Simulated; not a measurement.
# Co2Eu2Ge2, PBE +U: a self-consistent calculation at fixed positions

Program: an electronic-structure code (development build), plane waves with its own PAW datasets. The cell is a known structure type with other elements put in, then strained and with its atoms displaced. It was generated, and needn't be a real material.

## Input

Lengths are in Å, energies in eV and positions fractional. Keys for the starting density, mixing and convergence are left out.

```yaml
crystal:
  lattice:
    - [4.18365, -0.015658, 0.039473]
    - [-0.015658, 4.197853, 0.053389]
    - [0.066147, 0.089465, 7.032528]
  atoms:
    - { symbol: Co, position: [0.053936, 0.018147, 0.990375] }
    - { symbol: Co, position: [0.495396, 0.455569, 0.007643] }
    - { symbol: Eu, position: [0.943673, 0.49803, 0.29808] }
    - { symbol: Eu, position: [0.46529, 0.953832, 0.655309] }
    - { symbol: Ge, position: [0.991408, 0.496499, 0.830638] }
    - { symbol: Ge, position: [0.505014, 0.972602, 0.157805] }
kpoints:
  mp_grid: { grid: [4, 4, 3], shift: [0.5, 0.5, 0.5] }
magnetization:
  spin_polarized: true
scf:
  occupations: { method: fermi_dirac, width: 0.0113 }
hamiltonian:
  pseudopotentials: { kind: paw }
  xc: pbe
  hubbard:
    projectors: all-electron-ortho-atomic
    sites: [{ species: Eu, l: f, u: 6.94, j: 0.95 }]
basis:
  ecutwfc: 420
```

## Result

- Free energy: -36376.5883 eV per cell, -6062.7647 eV per atom (its zero depends on the PAW datasets)
- Energy extrapolated to zero smearing: -36376.5874 eV per cell
- Valence electrons: 96
- k-points at the start of the run: 24
- Spin: collinear
- Total spin moment of the cell: about 15.7 μB

Electrons near each atom are the smooth valence density's integral over a sphere (radii in Å: Co 1.39, Eu 1.40, Ge 1.40). The spheres may overlap, only waves up to 11 Å⁻¹ are summed, and the values aren't ionic charges. The spin moments are the program's own, from other spheres that don't overlap.

| Atom | Electrons | Spin moment, μB |
|---|---|---|
| Co 1 | 16.92 | 0.54 |
| Co 2 | 16.94 | 0.49 |
| Eu 3 | 15.01 | 6.87 |
| Eu 4 | 14.91 | 6.92 |
| Ge 5 | 13.22 | -0.01 |
| Ge 6 | 13.38 | -0.01 |

Long-wave Fourier components of the smooth valence density, as its integral over the cell times exp(-iG·r), in electrons:

| h k l | d, Å | Re | Im |
|---|---|---|---|
| 0 0 1 | 7.030 | 32.6 | -1.23 |
| 0 1 0 | 4.197 | -0.23 | -0.54 |
| 1 0 0 | 4.183 | -1.29 | -2.65 |
| 0 1 1 | 3.645 | -2.87 | -3.18 |
| 1 0 1 | 3.625 | 7.42 | -3.84 |
| 1 0 -1 | 3.565 | -4.25 | -4.84 |
| 0 1 -1 | 3.564 | -0.52 | -9.23 |
| 0 0 2 | 3.515 | 3.67 | -4.41 |
| 1 -1 0 | 2.974 | -13.6 | -6.84 |
| 1 1 0 | 2.951 | -13.4 | -11.9 |
| 1 1 1 | 2.752 | 20.5 | 1.97 |
| 1 -1 -1 | 2.744 | 23.2 | -4.61 |
| 1 -1 1 | 2.735 | 20.0 | -3.98 |
| 0 1 2 | 2.729 | 9.65 | -32.5 |

This state isn't known to be the ground state.
